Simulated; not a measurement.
# Ti2O6Th, PBE +U: a self-consistent calculation at fixed positions

Program: an electronic-structure code (development build), plane waves with its own PAW datasets. The cell is strained, with displaced atoms. It was generated, and needn't be a real material.

## Input

Lengths are in Å, energies in eV and positions fractional. Keys for the starting density, mixing and convergence are left out.

```yaml
crystal:
  lattice:
    - [0.00319, 3.838473, -0.022535]
    - [4.967333, -1.915139, 0.003944]
    - [-1.524189, 1.954291, -6.355324]
  atoms:
    - { symbol: Ti, position: [0.805112, 0.251901, 0.617786], spin: 1.0 }
    - { symbol: Ti, position: [0.171399, 0.75448, 0.383323], spin: 1.0 }
    - { symbol: O, position: [0.283045, 0.183813, 0.594782] }
    - { symbol: O, position: [0.728685, 0.821192, 0.397866] }
    - { symbol: Th, position: [0.011656, 0.012829, 0.975572] }
    - { symbol: O, position: [0.994175, 0.668375, 0.696752] }
    - { symbol: O, position: [0.008831, 0.354101, 0.324176] }
    - { symbol: O, position: [0.676043, 0.197387, 0.889262] }
    - { symbol: O, position: [0.271817, 0.764694, 0.115448] }
kpoints:
  mp_grid: { grid: [5, 4, 3], shift: [0.0, 0.0, 0.5] }
magnetization:
  spin_polarized: true
scf:
  occupations: { method: fermi_dirac }
hamiltonian:
  pseudopotentials: { kind: paw }
  xc: pbe
  hubbard:
    sites: [{ species: Ti, l: d, u_eff: 3.57 }]
    projectors: all-electron-ortho-atomic
basis:
  ecutwfc: 420
```

## Result

- Free energy: -21645.3733 eV per cell, -2405.0415 eV per atom (its zero depends on the PAW datasets)
- Energy extrapolated to zero smearing: -21645.3733 eV per cell
- Valence electrons: 72
- k-points at the start of the run: 31
- Spin: collinear, with every site's spin moment under 0.01 μB

Electrons near each atom are the smooth valence density's integral over a sphere (radii in Å: Ti 1.40, O 0.95, Th 1.40). The spheres may overlap, only waves up to 11 Å⁻¹ are summed, and the values aren't ionic charges.

| Atom | Electrons |
|---|---|
| Ti 1 | 11.61 |
| Ti 2 | 12.02 |
| O 3 | 5.75 |
| O 4 | 5.75 |
| Th 5 | 8.67 |
| O 6 | 5.74 |
| O 7 | 5.70 |
| O 8 | 5.84 |
| O 9 | 5.75 |

Long-wave Fourier components of the smooth valence density, as its integral over the cell times exp(-iG·r), in electrons:

| h k l | d, Å | Re | Im |
|---|---|---|---|
| 0 0 1 | 6.346 | -11.5 | 1.29 |
| 0 1 0 | 4.833 | 8.22 | 0.12 |
| 0 1 -1 | 4.365 | -9.31 | -1.74 |
| 1 -1 1 | 3.519 | 10.7 | 1.13 |
| 1 0 0 | 3.508 | 16.8 | -0.43 |
| 0 1 1 | 3.475 | 19.7 | 1.73 |
| 1 0 1 | 3.373 | -14.7 | -1.63 |
| 1 -1 0 | 3.347 | -15.7 | -2.18 |
| 0 0 2 | 3.173 | 3.44 | 2.33 |
| 0 1 -2 | 2.990 | 16.3 | -3.58 |
| 1 -1 2 | 2.864 | 2.67 | 1.59 |
| 1 0 -1 | 2.837 | 4.25 | 0.21 |
| 1 0 2 | 2.634 | -6.78 | 1.17 |
| 1 -1 -1 | 2.604 | -4.84 | 0.09 |

This state isn't known to be the ground state.
